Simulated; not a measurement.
# TmCl2, r2SCAN: a self-consistent calculation at fixed positions

Program: an electronic-structure code (development build), plane waves with its own PAW datasets. The cell is a known structure type with other elements put in, at an estimated volume. It was generated, and needn't be a real material.

## Input

Lengths are in Å, energies in eV and positions fractional. Keys for the starting density, mixing and convergence are left out.

```yaml
crystal:
  lattice:
    - [0.0, 3.31479647, 3.31479647]
    - [3.31479647, 0.0, 3.31479647]
    - [3.31479647, 3.31479647, 0.0]
  atoms:
    - { symbol: Tm, position: [0.0, 0.0, 0.0], spin: -0.64 }
    - { symbol: Cl, position: [0.25, 0.25, 0.25] }
    - { symbol: Cl, position: [0.75, 0.75, 0.75] }
kpoints:
  mp_grid: { grid: [5, 5, 5], shift: [0.0, 0.0, 0.0] }
magnetization:
  spin_polarized: true
scf:
  occupations: { method: fermi_dirac, width: 0.0122 }
  lower_state_search: "off"
hamiltonian:
  pseudopotentials: { kind: paw }
  xc: r2scan
basis:
  ecutwfc: 500
```

## Result

- Free energy: -15097.4282 eV per cell, -5032.4761 eV per atom (its zero depends on the PAW datasets)
- Valence electrons: 37
- Spin: collinear
- Total spin moment of the cell: about -1.0 μB

Electrons near each atom are the smooth valence density's integral over a sphere (radii in Å: Tm 1.40, Cl 1.28). The spheres may overlap, only waves up to 11 Å⁻¹ are summed, and the values aren't ionic charges. The spin moments are the program's own, from other spheres that don't overlap.

| Atom | Electrons | Spin moment, μB |
|---|---|---|
| Tm 1 | 20.84 | -1.03 |
| Cl 2 | 6.30 | 0.00 |
| Cl 3 | 6.30 | 0.00 |

Long-wave Fourier components of the smooth valence density, as the integral over the cell of the density times exp(-iG·r), in electrons:

| h k l | d, Å | Re | Im |
|---|---|---|---|
| 0 0 1 | 3.828 | 17.8 | 0.00 |
| 0 1 0 | 3.828 | 17.8 | 0.00 |
| 1 0 0 | 3.828 | 17.8 | 0.00 |
| 1 1 1 | 3.828 | 17.8 | 0.00 |
| 0 1 1 | 3.315 | 8.65 | 0.00 |
| 1 0 1 | 3.315 | 8.65 | 0.00 |
| 1 1 0 | 3.315 | 8.65 | 0.00 |
| 0 1 -1 | 2.344 | 18.0 | 0.00 |
| 1 0 -1 | 2.344 | 18.0 | 0.00 |
| 1 1 2 | 2.344 | 18.0 | 0.00 |
| 1 2 1 | 2.344 | 18.0 | 0.00 |
| 1 -1 0 | 2.344 | 18.0 | 0.00 |
| 2 1 1 | 2.344 | 18.0 | 0.00 |
| 0 1 2 | 1.999 | 11.8 | 0.00 |

This state isn't known to be the ground state. An open f shell has many self-consistent states, and a run often ends in a higher one.
